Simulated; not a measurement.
# Au6Ge2Sr2, r2SCAN: a self-consistent calculation at fixed positions

Program: an electronic-structure code (development build), plane waves with its own PAW datasets. The cell is a slab in vacuum. It was generated, and needn't be a real material.

## Input

Lengths are in Å, energies in eV and positions fractional. Keys for the starting density, mixing and convergence are left out.

```yaml
crystal:
  lattice:
    - [8.518593, 0.0, 0.0]
    - [-0.309813, 6.291866, 0.0]
    - [0.0, 0.0, 13.182169]
  atoms:
    - { symbol: Au, position: [0.1135, 0.004744, 0.284571] }
    - { symbol: Au, position: [0.843343, 0.983742, 0.131452] }
    - { symbol: Au, position: [0.832464, 0.521675, 0.119269] }
    - { symbol: Au, position: [0.097455, 0.506487, 0.281035] }
    - { symbol: Au, position: [0.123962, 0.265734, 0.088925] }
    - { symbol: Au, position: [0.553096, 0.737768, 0.134171] }
    - { symbol: Ge, position: [0.870309, 0.227955, 0.276952] }
    - { symbol: Ge, position: [0.349503, 0.755949, 0.298466] }
    - { symbol: Sr, position: [0.468341, 0.262333, 0.199588] }
    - { symbol: Sr, position: [0.186373, 0.735961, 0.050034] }
kpoints:
  mp_grid: { grid: [2, 3, 1], shift: [0.0, 0.5, 0.0] }
magnetization:
  spin_polarized: false
scf:
  occupations: { method: fermi_dirac }
  lower_state_search: "off"
hamiltonian:
  pseudopotentials: { kind: paw }
  xc: r2scan
basis:
  ecutwfc: 500
```

## Result

- Free energy: -94696.5958 eV per cell, -9469.6596 eV per atom (its zero depends on the PAW datasets)
- Energy extrapolated to zero smearing: -94696.5181 eV per cell
- Valence electrons: 162
- k-points at the start of the run: 4
- Spin: not polarised

Electrons near each atom are the smooth valence density's integral over a sphere (radii in Å: Au 1.40, Ge 1.40, Sr 1.40). The spheres may overlap, only waves up to 11 Å⁻¹ are summed, and the values aren't ionic charges.

| Atom | Electrons |
|---|---|
| Au 1 | 17.82 |
| Au 2 | 17.81 |
| Au 3 | 17.74 |
| Au 4 | 17.84 |
| Au 5 | 17.82 |
| Au 6 | 17.79 |
| Ge 7 | 12.88 |
| Ge 8 | 12.72 |
| Sr 9 | 7.92 |
| Sr 10 | 7.94 |

Long-wave Fourier components of the smooth valence density, as its integral over the cell times exp(-iG·r), in electrons:

| h k l | d, Å | Re | Im |
|---|---|---|---|
| 0 0 1 | 13.182 | 51.9 | -125 |
| 1 0 0 | 8.508 | 38.8 | -9.07 |
| 1 0 1 | 7.149 | 1.07 | -16.3 |
| 1 0 -1 | 7.149 | 15.1 | 41.3 |
| 0 0 2 | 6.591 | -48.3 | -50.9 |
| 0 1 0 | 6.292 | -2.05 | 4.22 |
| 0 1 1 | 5.678 | -3.04 | 2.24 |
| 0 1 -1 | 5.678 | -6.43 | 3.03 |
| 1 0 2 | 5.210 | 17.4 | 7.31 |
| 1 0 -2 | 5.210 | -38.5 | 8.64 |
| 1 -1 0 | 5.182 | -2.57 | 30.5 |
| 1 1 0 | 4.944 | 4.84 | -29.2 |
| 1 -1 1 | 4.823 | 36.9 | 15.3 |
| 1 -1 -1 | 4.823 | -9.59 | 5.56 |

This state isn't known to be the ground state.
